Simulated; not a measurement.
# Au2Si2Lu, HSE06: a self-consistent calculation at fixed positions

Program: an electronic-structure code (development build), plane waves with its own PAW datasets. The cell is a known structure type with other elements put in, then strained and with its atoms displaced. It was generated, and needn't be a real material.

## Input

Lengths are in Å, energies in eV and positions fractional. Keys for the starting density, mixing and convergence are left out.

```yaml
crystal:
  lattice:
    - [0.088002, 4.401983, -0.013053]
    - [4.134015, 0.088002, -0.053724]
    - [2.175717, 2.260714, -4.990935]
  atoms:
    - { symbol: Au, position: [0.745576, 0.253232, 0.499775] }
    - { symbol: Au, position: [0.255744, 0.755234, 0.496586] }
    - { symbol: Si, position: [0.368753, 0.372448, 0.254536] }
    - { symbol: Si, position: [0.618526, 0.623244, 0.752179] }
    - { symbol: Lu, position: [0.994414, 0.987121, 0.005975] }
kpoints:
  mp_grid: { grid: [3, 3, 2], shift: [0, 0, 0] }
magnetization:
  spin_polarized: false
scf:
  occupations: { method: fermi_dirac, width: 0.022 }
hamiltonian:
  pseudopotentials: { kind: paw }
  xc: hse06
basis:
  ecutwfc: 420
```

## Result

The hybrid ran on the mesh above. Its free energy and density were then corrected to a 5×5×4 mesh, by adding the change that a PBE run showed between the two meshes.

- Free energy: -42311.2618 eV per cell, -8462.2524 eV per atom (its zero depends on the PAW datasets)
- Valence electrons: 71
- k-points at the start of the run: 10
- Spin: not polarised

Electrons near each atom are the smooth valence density's integral over a sphere (radii in Å: Au 1.40, Si 1.40, Lu 1.40). The spheres may overlap, only waves up to 11 Å⁻¹ are summed, and the values aren't ionic charges.

| Atom | Electrons |
|---|---|
| Au 1 | 18.23 |
| Au 2 | 18.23 |
| Si 3 | 3.74 |
| Si 4 | 3.67 |
| Lu 5 | 22.69 |

Long-wave Fourier components of the smooth valence density, as its integral over the cell times exp(-iG·r), in electrons:

| h k l | d, Å | Re | Im |
|---|---|---|---|
| 0 0 1 | 4.956 | -10.3 | -1.16 |
| 1 0 1 | 4.029 | 17.6 | -0.10 |
| 1 0 0 | 4.013 | 16.0 | 0.59 |
| 0 1 1 | 3.848 | 16.8 | 0.86 |
| 0 1 0 | 3.778 | 16.8 | 1.52 |
| 1 1 1 | 3.075 | -4.38 | 1.91 |
| 1 -1 0 | 2.951 | -4.25 | -1.25 |
| 1 0 2 | 2.649 | 16.5 | -0.65 |
| 1 1 2 | 2.640 | 36.5 | 0.48 |
| 1 0 -1 | 2.635 | 17.5 | 1.19 |
| 0 1 2 | 2.613 | 16.2 | 0.06 |
| 1 1 0 | 2.586 | 35.6 | 1.17 |
| 1 -1 -1 | 2.553 | 35.3 | 0.09 |
| 0 1 -1 | 2.548 | 15.7 | 1.86 |

This state isn't known to be the ground state.
